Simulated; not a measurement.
# O24Ba8Y4Ru4, r2SCAN: a self-consistent calculation at fixed positions

Program: an electronic-structure code (development build), plane waves with its own PAW datasets. The cell is a slab in vacuum. It was generated, and needn't be a real material.

## Input

Lengths are in Å, energies in eV and positions fractional. Keys for the starting density, mixing and convergence are left out.

```yaml
crystal:
  lattice:
    - [5.717459, 0.0, 0.0]
    - [2.61078, 4.981122, 0.0]
    - [0.0, 0.0, 34.34940652]
  atoms:
    - { symbol: O, position: [0.349208, 0.909584, 0.28079028] }
    - { symbol: O, position: [0.638806, 0.212992, 0.41294698] }
    - { symbol: O, position: [0.904529, 0.597173, 0.55399953] }
    - { symbol: O, position: [0.163693, 0.952358, 0.68764662] }
    - { symbol: O, position: [0.493655, 0.588552, 0.34506646] }
    - { symbol: O, position: [0.769455, 0.951717, 0.47922418] }
    - { symbol: O, position: [0.026404, 0.306063, 0.61303733] }
    - { symbol: O, position: [0.318491, 0.662589, 0.74748566] }
    - { symbol: O, position: [0.976507, 0.580199, 0.34208235] }
    - { symbol: O, position: [0.235599, 0.931398, 0.48060165] }
    - { symbol: O, position: [0.532912, 0.307539, 0.61730591] }
    - { symbol: O, position: [0.785644, 0.643369, 0.75254303] }
    - { symbol: O, position: [0.871419, 0.867259, 0.27898437] }
    - { symbol: O, position: [0.116202, 0.207002, 0.41747378] }
    - { symbol: O, position: [0.393967, 0.597432, 0.54998004] }
    - { symbol: O, position: [0.631818, 0.963258, 0.68847526] }
    - { symbol: O, position: [0.841716, 0.406556, 0.28010943] }
    - { symbol: O, position: [0.095235, 0.763372, 0.41474956] }
    - { symbol: O, position: [0.382677, 0.111743, 0.55029887] }
    - { symbol: O, position: [0.660611, 0.464106, 0.68855912] }
    - { symbol: O, position: [0.4833, 0.051301, 0.34406345] }
    - { symbol: O, position: [0.787434, 0.407095, 0.47709944] }
    - { symbol: O, position: [0.041458, 0.757261, 0.61441978] }
    - { symbol: O, position: [0.277735, 0.143821, 0.74953485] }
    - { symbol: Ba, position: [0.350625, 0.387598, 0.27852272] }
    - { symbol: Ba, position: [0.625342, 0.753019, 0.41366104] }
    - { symbol: Ba, position: [0.890049, 0.099427, 0.54622541] }
    - { symbol: Ba, position: [0.18058, 0.475723, 0.68340959] }
    - { symbol: Ba, position: [0.989346, 0.077667, 0.34460232] }
    - { symbol: Ba, position: [0.232649, 0.434687, 0.48234861] }
    - { symbol: Ba, position: [0.506967, 0.779287, 0.61542196] }
    - { symbol: Ba, position: [0.781156, 0.16332, 0.75170858] }
    - { symbol: "Y", position: [0.037695, 0.048313, 0.24745697] }
    - { symbol: "Y", position: [0.324726, 0.403153, 0.3766005] }
    - { symbol: "Y", position: [0.588597, 0.771922, 0.51545857] }
    - { symbol: "Y", position: [0.833624, 0.118104, 0.65404014] }
    - { symbol: Ru, position: [0.670416, 0.730257, 0.31431456] }
    - { symbol: Ru, position: [0.949277, 0.092468, 0.44861094] }
    - { symbol: Ru, position: [0.188053, 0.461804, 0.58269975] }
    - { symbol: Ru, position: [0.461034, 0.817097, 0.71703184] }
kpoints:
  mp_grid: { grid: [4, 4, 1], shift: [0.5, 0.5, 0.0] }
magnetization:
  spin_polarized: false
scf:
  occupations: { method: fermi_dirac }
  lower_state_search: "off"
hamiltonian:
  pseudopotentials: { kind: paw }
  xc: r2scan
efield:
  axis: 3
  dipole_correction: true
basis:
  ecutwfc: 500
```

## Result

- Free energy: -100393.7447 eV per cell, -2509.8436 eV per atom (its zero depends on the PAW datasets)
- Energy extrapolated to zero smearing: -100393.2808 eV per cell
- Valence electrons: 332
- k-points at the start of the run: 8
- Spin: not polarised

Electrons near each atom are the smooth valence density's integral over a sphere (radii in Å: O 0.95, Ba 1.40, Y 1.40, Ru 1.40). The spheres may overlap, only waves up to 11 Å⁻¹ are summed, and the values aren't ionic charges.

| Atom | Electrons |
|---|---|
| O 1 | 5.81 |
| O 2 | 5.79 |
| O 3 | 5.92 |
| O 4 | 5.88 |
| O 5 | 5.84 |
| O 6 | 5.82 |
| O 7 | 5.75 |
| O 8 | 5.68 |
| O 9 | 5.83 |
| O 10 | 5.83 |
| O 11 | 5.77 |
| O 12 | 5.53 |
| O 13 | 5.75 |
| O 14 | 5.84 |
| O 15 | 5.74 |
| O 16 | 5.84 |
| O 17 | 5.73 |
| O 18 | 5.73 |
| O 19 | 5.74 |
| O 20 | 5.77 |
| O 21 | 5.81 |
| O 22 | 5.81 |
| O 23 | 5.80 |
| O 24 | 5.56 |
| Ba 25 | 7.40 |
| Ba 26 | 7.43 |
| Ba 27 | 7.43 |
| Ba 28 | 7.43 |
| Ba 29 | 7.44 |
| Ba 30 | 7.43 |
| Ba 31 | 7.43 |
| Ba 32 | 7.36 |
| Y 33 | 9.53 |
| Y 34 | 9.60 |
| Y 35 | 9.52 |
| Y 36 | 9.65 |
| Ru 37 | 16.22 |
| Ru 38 | 16.79 |
| Ru 39 | 16.42 |
| Ru 40 | 16.48 |

Long-wave Fourier components of the smooth valence density, as its integral over the cell times exp(-iG·r), in electrons:

| h k l | d, Å | Re | Im |
|---|---|---|---|
| 0 0 1 | 34.349 | -194 | 7.59 |
| 0 0 2 | 17.175 | -25.8 | 2.87 |
| 0 0 3 | 11.450 | 61.8 | -8.48 |
| 0 0 4 | 8.587 | 25.7 | -6.00 |
| 0 0 5 | 6.870 | -37.1 | 11.2 |
| 0 0 6 | 5.725 | -24.5 | 8.87 |
| 1 0 0 | 5.064 | 2.25 | 1.52 |
| 1 0 1 | 5.010 | 1.85 | -13.3 |
| 1 0 -1 | 5.010 | -16.9 | 14.8 |
| 0 1 0 | 4.981 | 10.4 | 10.7 |
| 0 1 1 | 4.930 | -2.59 | -4.96 |
| 0 1 -1 | 4.930 | 0.93 | 5.28 |
| 0 0 7 | 4.907 | 37.2 | -22.4 |
| 1 0 2 | 4.857 | 5.13 | -3.90 |

This state isn't known to be the ground state.
